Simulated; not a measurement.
# Te4B6, PBE: a self-consistent calculation at fixed positions

Program: an electronic-structure code (development build), plane waves with its own PAW datasets. The cell is a known structure type with other elements put in, then strained and with its atoms displaced. It was generated, and needn't be a real material.

## Input

Lengths are in Å, energies in eV and positions fractional. Keys for the starting density, mixing and convergence are left out.

```yaml
crystal:
  lattice:
    - [1.816002, 3.100964, 0.061996]
    - [-1.782695, 3.081735, 0.018916]
    - [0.19, 0.206026, 15.946047]
  atoms:
    - { symbol: Te, position: [0.342493, 0.320105, 0.144612] }
    - { symbol: Te, position: [0.724483, 0.66451, 0.648963] }
    - { symbol: Te, position: [0.344166, 0.343307, 0.365975] }
    - { symbol: Te, position: [0.663455, 0.57795, 0.854536] }
    - { symbol: B, position: [0.366462, 0.369159, 0.990363] }
    - { symbol: B, position: [0.588453, 0.67546, 0.459745] }
    - { symbol: B, position: [0.365725, 0.284992, 0.537329] }
    - { symbol: B, position: [0.702307, 0.624276, 0.017455] }
    - { symbol: B, position: [0.416763, 0.283833, 0.751862] }
    - { symbol: B, position: [0.611091, 0.745378, 0.279972] }
kpoints:
  mp_grid: { grid: [6, 6, 2], shift: [0.0, 0.0, 0.0] }
magnetization:
  spin_polarized: false
scf:
  occupations: { method: fermi_dirac, width: 0.0739 }
  lower_state_search: "off"
hamiltonian:
  pseudopotentials: { kind: paw }
  xc: pbe
basis:
  ecutwfc: 420
```

## Result

- Free energy: -28840.5399 eV per cell, -2884.0540 eV per atom (its zero depends on the PAW datasets)
- Energy extrapolated to zero smearing: -28840.5002 eV per cell
- Valence electrons: 82
- k-points at the start of the run: 40
- Spin: not polarised

Electrons near each atom are the smooth valence density's integral over a sphere (radii in Å: Te 1.40, B 1.15). The spheres may overlap, only waves up to 11 Å⁻¹ are summed, and the values aren't ionic charges.

| Atom | Electrons |
|---|---|
| Te 1 | 13.91 |
| Te 2 | 13.98 |
| Te 3 | 14.15 |
| Te 4 | 14.01 |
| B 5 | 2.47 |
| B 6 | 2.37 |
| B 7 | 2.24 |
| B 8 | 2.40 |
| B 9 | 2.38 |
| B 10 | 2.38 |

Long-wave Fourier components of the smooth valence density, as its integral over the cell times exp(-iG·r), in electrons:

| h k l | d, Å | Re | Im |
|---|---|---|---|
| 0 0 1 | 15.939 | -0.87 | 0.84 |
| 0 0 2 | 7.969 | -8.41 | 1.35 |
| 0 0 3 | 5.313 | 1.13 | -4.17 |
| 0 0 4 | 3.985 | -31.6 | 2.08 |
| 0 0 5 | 3.188 | 2.57 | -1.05 |
| 1 0 0 | 3.123 | -22.8 | 1.88 |
| 0 1 0 | 3.096 | -25.8 | -4.00 |
| 1 1 0 | 3.090 | -18.3 | 1.42 |
| 1 0 1 | 3.085 | -25.0 | 3.00 |
| 1 1 1 | 3.049 | 26.4 | -0.96 |
| 1 0 -1 | 3.046 | 23.0 | -2.72 |
| 0 1 -1 | 3.043 | 17.1 | 1.16 |
| 0 1 1 | 3.035 | -21.4 | -5.85 |
| 1 1 -1 | 3.019 | -17.8 | -3.84 |

This state isn't known to be the ground state.
